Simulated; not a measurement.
# Fe, r2SCAN: a self-consistent calculation at fixed positions

Program: an electronic-structure code (development build), plane waves with its own PAW datasets. The cell matches entry 9008469 of the Crystallography Open Database, at 0.937 times its volume per atom.

## Input

Lengths are in Å, energies in eV and positions fractional. Keys for the starting density, mixing and convergence are left out.

```yaml
crystal:
  lattice:
    - [0.0, 1.756861, 1.756861]
    - [1.756861, 0.0, 1.756861]
    - [1.756861, 1.756861, 0.0]
  atoms:
    - { symbol: Fe, position: [0.0, 0.0, 0.0] }
kpoints:
  mp_grid: { grid: [9, 9, 9], shift: [0.0, 0.0, 0.0] }
magnetization:
  spin_polarized: false
scf:
  occupations: { method: fermi_dirac, width: 0.0131 }
  lower_state_search: "off"
hamiltonian:
  pseudopotentials: { kind: paw }
  xc: r2scan
basis:
  ecutwfc: 500
```

## Result

- Free energy: -4485.0832 eV per cell, -4485.0832 eV per atom (its zero depends on the PAW datasets)
- Energy extrapolated to zero smearing: -4485.0826 eV per cell
- Valence electrons: 16
- k-points at the start of the run: 35
- Spin: not polarised

Electrons near each atom are the smooth valence density's integral over a sphere (radii in Å: Fe 1.40). The spheres may overlap, only waves up to 11 Å⁻¹ are summed, and the values aren't ionic charges.

| Atom | Electrons |
|---|---|
| Fe 1 | 16.22 |

Long-wave Fourier components of the smooth valence density, as its integral over the cell times exp(-iG·r), in electrons:

| h k l | d, Å | Re | Im |
|---|---|---|---|
| 0 0 1 | 2.029 | 8.45 | 0.00 |
| 0 1 0 | 2.029 | 8.45 | 0.00 |
| 1 0 0 | 2.029 | 8.45 | 0.00 |
| 1 1 1 | 2.029 | 8.45 | 0.00 |
| 0 1 1 | 1.757 | 7.25 | 0.00 |
| 1 0 1 | 1.757 | 7.25 | 0.00 |
| 1 1 0 | 1.757 | 7.25 | 0.00 |
| 0 1 -1 | 1.242 | 4.26 | 0.00 |
| 1 0 -1 | 1.242 | 4.26 | 0.00 |
| 1 1 2 | 1.242 | 4.26 | 0.00 |
| 1 2 1 | 1.242 | 4.26 | 0.00 |
| 1 -1 0 | 1.242 | 4.26 | 0.00 |
| 2 1 1 | 1.242 | 4.26 | 0.00 |
| 0 1 2 | 1.059 | 2.91 | 0.00 |

This state isn't known to be the ground state.
